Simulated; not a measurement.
# P3Ag3Ca3, a composed functional: a self-consistent calculation at fixed positions

Program: an electronic-structure code (development build), plane waves with its own PAW datasets. The cell is strained, with displaced atoms. It was generated, and needn't be a real material.

## Input

Lengths are in Å, energies in eV and positions fractional. Keys for the starting density, mixing and convergence are left out.

```yaml
crystal:
  lattice:
    - [7.00481, 0.083231, 0.043842]
    - [-3.430325, 6.094399, 0.044051]
    - [0.025975, 0.045134, 4.095621]
  atoms:
    - { symbol: P, position: [0.335464, 0.670637, 0.978233] }
    - { symbol: P, position: [0.689288, 0.348541, 0.016175] }
    - { symbol: Ag, position: [0.242268, 0.954158, 0.989932] }
    - { symbol: Ag, position: [0.756691, 0.739761, 0.022902] }
    - { symbol: Ag, position: [0.017525, 0.268762, 0.986057] }
    - { symbol: Ca, position: [0.57706, 0.036211, 0.555354] }
    - { symbol: Ca, position: [0.4109, 0.404756, 0.484106] }
    - { symbol: Ca, position: [0.007198, 0.608981, 0.508906] }
    - { symbol: P, position: [0.003101, 0.991165, 0.507821] }
kpoints:
  mp_grid: { grid: [2, 2, 3], shift: [0, 0, 0] }
magnetization:
  spin_polarized: false
scf:
  occupations: { method: methfessel_paxton, width: 0.1635 }
hamiltonian:
  pseudopotentials: { kind: paw }
  xc:
    exchange: pbe
    correlation: pbe
    exx: [{ coeff: 0.274, omega: 0.602 }, { coeff: 0.112 }]
basis:
  ecutwfc: 420
```

## Result

The hybrid ran on the mesh above. Its free energy and density were then corrected to a 3×3×5 mesh, by adding the change that a PBE run showed between the two meshes.

- Free energy: -30509.5601 eV per cell, -3389.9511 eV per atom (its zero depends on the PAW datasets)
- Valence electrons: 102
- k-points at the start of the run: 8
- Spin: not polarised

Electrons near each atom are the smooth valence density's integral over a sphere (radii in Å: P 1.39, Ag 1.40, Ca 1.40). The spheres may overlap, only waves up to 11 Å⁻¹ are summed, and the values aren't ionic charges.

| Atom | Electrons |
|---|---|
| P 1 | 4.67 |
| P 2 | 4.63 |
| Ag 3 | 18.27 |
| Ag 4 | 18.16 |
| Ag 5 | 18.13 |
| Ca 6 | 8.53 |
| Ca 7 | 8.48 |
| Ca 8 | 8.60 |
| P 9 | 4.52 |

Long-wave Fourier components of the smooth valence density, as the integral over the cell of the density times exp(-iG·r), in electrons:

| h k l | d, Å | Re | Im |
|---|---|---|---|
| 1 0 0 | 6.144 | 12.8 | -2.59 |
| 0 1 0 | 6.134 | 7.71 | 4.14 |
| 1 -1 0 | 6.021 | 6.07 | -4.72 |
| 0 0 1 | 4.095 | 27.5 | 2.47 |
| 1 1 0 | 3.568 | -12.1 | -13.7 |
| 2 -1 0 | 3.502 | -8.86 | 18.7 |
| 1 -2 0 | 3.496 | -25.7 | -17.6 |
| 1 0 1 | 3.442 | 16.9 | -0.33 |
| 0 1 1 | 3.440 | 12.4 | 7.99 |
| 1 -1 -1 | 3.386 | 11.2 | 6.63 |
| 1 -1 1 | 3.386 | 8.43 | -3.48 |
| 1 0 -1 | 3.374 | 12.4 | -0.71 |
| 0 1 -1 | 3.372 | 7.75 | 1.47 |
| 2 0 0 | 3.072 | -2.06 | -2.82 |

This state isn't known to be the ground state.
